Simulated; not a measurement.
# CdIn2Te4Se, a composed functional: a self-consistent calculation at fixed positions

Program: an electronic-structure code (development build), plane waves with its own PAW datasets. The cell is a crystal's, with a point defect. It was generated, and needn't be a real material.

## Input

Lengths are in Å, energies in eV and positions fractional. Keys for the starting density, mixing and convergence are left out.

```yaml
crystal:
  lattice:
    - [-8.9e-05, 6.242789, 0.156971]
    - [6.196465, -8.9e-05, -0.140027]
    - [3.238114, 2.964493, -6.410279]
  atoms:
    - { symbol: Cd, position: [0.990439, 0.99135, 0.99962] }
    - { symbol: In, position: [0.492895, 0.499962, 0.024939] }
    - { symbol: In, position: [0.73556, 0.274302, 0.511956] }
    - { symbol: Te, position: [0.378269, 0.379913, 0.744803] }
    - { symbol: Te, position: [0.620897, 0.102555, 0.263295] }
    - { symbol: Te, position: [0.891333, 0.866868, 0.752384] }
    - { symbol: Te, position: [0.141993, 0.63863, 0.253033] }
    - { symbol: Se, position: [0.009205, 0.980658, 0.338135] }
kpoints:
  mp_grid: { grid: [3, 4, 3], shift: [0.0, 0.0, 0.5] }
magnetization:
  spin_polarized: false
scf:
  occupations: { method: methfessel_paxton, width: 0.0611 }
  lower_state_search: "off"
hamiltonian:
  pseudopotentials: { kind: paw }
  xc: { exchange: r2scan, correlation: pbe }
total_charge: -1
basis:
  ecutwfc: 500
```

## Result

- Free energy: -52936.3520 eV per cell, -6617.0440 eV per atom (its zero depends on the PAW datasets)
- Energy extrapolated to zero smearing: -52936.3521 eV per cell
- Valence electrons: 127
- k-points at the start of the run: 19
- Spin: not polarised

Electrons near each atom are the smooth valence density's integral over a sphere (radii in Å: Cd 1.40, In 1.40, Te 1.40, Se 1.40). The spheres may overlap, only waves up to 11 Å⁻¹ are summed, and the values aren't ionic charges.

| Atom | Electrons |
|---|---|
| Cd 1 | 18.96 |
| In 2 | 11.58 |
| In 3 | 11.52 |
| Te 4 | 14.26 |
| Te 5 | 14.27 |
| Te 6 | 14.28 |
| Te 7 | 14.33 |
| Se 8 | 15.33 |

Long-wave Fourier components of the smooth valence density, as its integral over the cell times exp(-iG·r), in electrons:

| h k l | d, Å | Re | Im |
|---|---|---|---|
| 0 0 1 | 6.408 | 8.62 | -13.2 |
| 1 0 0 | 5.721 | 19.3 | 8.39 |
| 0 1 1 | 5.675 | 4.49 | -1.71 |
| 1 0 1 | 5.502 | -0.42 | -18.0 |
| 0 1 0 | 5.481 | 20.4 | -4.96 |
| 1 1 1 | 4.398 | 9.57 | -9.93 |
| 1 -1 0 | 4.391 | 29.5 | -4.22 |
| 1 -1 -1 | 3.740 | 25.7 | -28.3 |
| 1 1 0 | 3.632 | 45.8 | 45.6 |
| 1 1 2 | 3.620 | 22.4 | -35.1 |
| 1 0 -1 | 3.609 | 3.43 | -0.35 |
| 0 1 2 | 3.592 | -3.48 | 5.07 |
| 1 -1 1 | 3.515 | 27.5 | 33.9 |
| 1 0 2 | 3.446 | 1.04 | 23.8 |

This state isn't known to be the ground state.
